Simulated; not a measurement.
# F, PBE: a self-consistent calculation at fixed positions

Program: an electronic-structure code (development build), plane waves with its own PAW datasets. The system is an isolated atom, molecule or cluster in a periodic box.

## Input

Lengths are in Å, energies in eV and positions fractional. Keys for the starting density, mixing and convergence are left out.

```yaml
crystal:
  lattice:
    - [8.367794, 0.0, 0.0]
    - [0.0, 5.467341, 0.0]
    - [0.0, 0.0, 6.139187]
  atoms:
    - { symbol: F, position: [0.42415, 0.70593, 0.350613] }
kpoints:
  mp_grid: { grid: [1, 1, 1], shift: [0.0, 0.0, 0.0] }
magnetization:
  spin_polarized: false
scf:
  occupations: { method: fermi_dirac }
  lower_state_search: "off"
hamiltonian:
  pseudopotentials: { kind: paw }
  xc: pbe
basis:
  ecutwfc: 420
```

## Result

- Free energy: -804.0232 eV per cell, -804.0232 eV per atom (its zero depends on the PAW datasets)
- Energy extrapolated to zero smearing: -803.8880 eV per cell
- Valence electrons: 7
- k-points at the start of the run: 1
- Spin: not polarised

Electrons near each atom are the smooth valence density's integral over a sphere (radii in Å: F 0.96). The spheres may overlap, only waves up to 11 Å⁻¹ are summed, and the values aren't ionic charges.

| Atom | Electrons |
|---|---|
| F 1 | 6.24 |

Long-wave Fourier components of the smooth valence density, as its integral over the cell times exp(-iG·r), in electrons:

| h k l | d, Å | Re | Im |
|---|---|---|---|
| 1 0 0 | 8.368 | -5.98 | -3.09 |
| 0 0 1 | 6.139 | -3.85 | -5.25 |
| 0 1 0 | 5.467 | -1.75 | 6.14 |
| 1 0 1 | 4.950 | 0.97 | 6.19 |
| 1 0 -1 | 4.950 | 5.61 | -2.79 |
| 1 1 0 | 4.577 | 4.21 | -4.49 |
| 1 -1 0 | 4.577 | -1.22 | 6.03 |
| 2 0 0 | 4.184 | 3.48 | 4.89 |
| 0 1 1 | 4.083 | 5.59 | -2.07 |
| 0 1 -1 | 4.083 | -3.66 | -4.70 |
| 1 1 1 | 3.669 | -5.71 | -0.69 |
| 1 1 -1 | 3.669 | 1.06 | 5.65 |
| 1 -1 1 | 3.669 | 5.22 | -2.41 |
| 1 -1 -1 | 3.669 | -3.87 | -4.25 |

This state isn't known to be the ground state.
